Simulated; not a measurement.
# MgZnAg2, r2SCAN: a self-consistent calculation at fixed positions

Program: an electronic-structure code (development build), plane waves with its own PAW datasets. The cell is a known structure type with other elements put in, at an estimated volume, with no exact symmetry. It was generated, and needn't be a real material.

## Input

Lengths are in Å, energies in eV and positions fractional. Keys for the starting density, mixing and convergence are left out.

```yaml
crystal:
  lattice:
    - [-0.01058767, 3.24499433, 3.21392874]
    - [3.2948252, -0.04389592, 3.24723699]
    - [3.25305538, 3.23653276, -0.0021261]
  atoms:
    - { symbol: Mg, position: [0.035398, 0.953389, 0.945563] }
    - { symbol: Zn, position: [0.593362, 0.475989, 0.449655] }
    - { symbol: Ag, position: [0.223488, 0.22796, 0.267947] }
    - { symbol: Ag, position: [0.752798, 0.825256, 0.706351] }
kpoints:
  mp_grid: { grid: [5, 5, 5], shift: [0.0, 0.5, 0.0] }
magnetization:
  spin_polarized: false
scf:
  occupations: { method: fermi_dirac, width: 0.0315 }
  lower_state_search: "off"
hamiltonian:
  pseudopotentials: { kind: paw }
  xc: r2scan
basis:
  ecutwfc: 500
```

## Result

- Free energy: -20459.6436 eV per cell, -5114.9109 eV per atom (its zero depends on the PAW datasets)
- Energy extrapolated to zero smearing: -20459.6406 eV per cell
- Valence electrons: 60
- k-points at the start of the run: 63
- Spin: not polarised

Electrons near each atom are the smooth valence density's integral over a sphere (radii in Å: Mg 1.40, Zn 1.40, Ag 1.40). The spheres may overlap, only waves up to 11 Å⁻¹ are summed, and the values aren't ionic charges.

| Atom | Electrons |
|---|---|
| Mg 1 | 9.10 |
| Zn 2 | 11.29 |
| Ag 3 | 18.20 |
| Ag 4 | 18.20 |

Long-wave Fourier components of the smooth valence density, as its integral over the cell times exp(-iG·r), in electrons:

| h k l | d, Å | Re | Im |
|---|---|---|---|
| 0 1 0 | 3.807 | 6.78 | -0.62 |
| 1 0 0 | 3.756 | 2.42 | 3.69 |
| 0 0 1 | 3.743 | -7.19 | -0.76 |
| 1 1 1 | 3.740 | -8.12 | 4.32 |
| 0 1 1 | 3.279 | -12.8 | 10.7 |
| 1 0 1 | 3.262 | -10.5 | -5.61 |
| 1 1 0 | 3.231 | -9.15 | -0.93 |
| 1 -1 0 | 2.331 | 29.8 | -3.19 |
| 1 2 1 | 2.312 | 28.9 | 1.16 |
| 0 1 -1 | 2.308 | 30.1 | -5.75 |
| 1 1 2 | 2.294 | 31.1 | 6.96 |
| 1 0 -1 | 2.291 | 28.5 | -8.97 |
| 2 1 1 | 2.284 | 30.1 | -2.24 |
| 0 2 1 | 1.990 | -8.23 | 2.63 |

This state isn't known to be the ground state.
